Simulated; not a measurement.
# Y2Ru4Ge4, PBE: a self-consistent calculation at fixed positions

Program: an electronic-structure code (development build), plane waves with its own PAW datasets. The cell is strained, with displaced atoms. It was generated, and needn't be a real material.

## Input

Lengths are in Å, energies in eV and positions fractional. Keys for the starting density, mixing and convergence are left out.

```yaml
crystal:
  lattice:
    - [-2.013078, 2.04153, 4.922471]
    - [4.153384, 0.061663, 0.02816]
    - [2.136404, 6.204789, -4.903948]
  atoms:
    - { symbol: "Y", position: [0.004116, 0.006546, 0.996506] }
    - { symbol: "Y", position: [0.488976, 0.009233, 0.482939] }
    - { symbol: Ru, position: [0.133204, 0.233718, 0.629347] }
    - { symbol: Ru, position: [0.620776, 0.237699, 0.130282] }
    - { symbol: Ru, position: [0.383641, 0.754669, 0.873346] }
    - { symbol: Ru, position: [0.841242, 0.731581, 0.374755] }
    - { symbol: Ge, position: [0.059986, 0.383262, 0.298727] }
    - { symbol: Ge, position: [0.580629, 0.371784, 0.811904] }
    - { symbol: Ge, position: [0.421767, 0.65749, 0.179801] }
    - { symbol: Ge, position: [0.911679, 0.617436, 0.677798] }
kpoints:
  mp_grid: { grid: [4, 5, 3], shift: [0.5, 0.5, 0.5] }
magnetization:
  spin_polarized: false
scf:
  occupations: { method: fermi_dirac }
  lower_state_search: "off"
hamiltonian:
  pseudopotentials: { kind: paw }
  xc: pbe
basis:
  ecutwfc: 420
```

## Result

- Free energy: -48397.2225 eV per cell, -4839.7223 eV per atom (its zero depends on the PAW datasets)
- Energy extrapolated to zero smearing: -48397.1124 eV per cell
- Valence electrons: 142
- k-points at the start of the run: 30
- Spin: not polarised

Electrons near each atom are the smooth valence density's integral over a sphere (radii in Å: Y 1.40, Ru 1.40, Ge 1.40). The spheres may overlap, only waves up to 11 Å⁻¹ are summed, and the values aren't ionic charges.

| Atom | Electrons |
|---|---|
| Y 1 | 8.88 |
| Y 2 | 8.90 |
| Ru 3 | 15.34 |
| Ru 4 | 15.51 |
| Ru 5 | 15.39 |
| Ru 6 | 15.43 |
| Ge 7 | 13.49 |
| Ge 8 | 13.61 |
| Ge 9 | 13.81 |
| Ge 10 | 13.60 |

Long-wave Fourier components of the smooth valence density, as its integral over the cell times exp(-iG·r), in electrons:

| h k l | d, Å | Re | Im |
|---|---|---|---|
| 0 0 1 | 7.595 | 0.76 | -1.22 |
| 1 0 0 | 5.151 | -3.17 | 2.90 |
| 1 0 -1 | 4.932 | -32.4 | -3.12 |
| 0 1 0 | 3.845 | -15.3 | 0.62 |
| 1 0 1 | 3.809 | -17.2 | -1.57 |
| 1 -1 -1 | 3.808 | -23.2 | -1.21 |
| 0 0 2 | 3.797 | -18.9 | -1.32 |
| 0 1 1 | 3.696 | 3.31 | -0.25 |
| 1 -1 0 | 3.596 | -2.27 | -1.00 |
| 1 0 -2 | 3.553 | 2.64 | 2.18 |
| 1 -1 -2 | 3.240 | 3.16 | -1.46 |
| 0 1 -1 | 3.215 | -0.17 | 0.26 |
| 0 1 2 | 2.970 | 10.2 | 1.23 |
| 1 -1 1 | 2.882 | 9.68 | 8.23 |

This state isn't known to be the ground state.
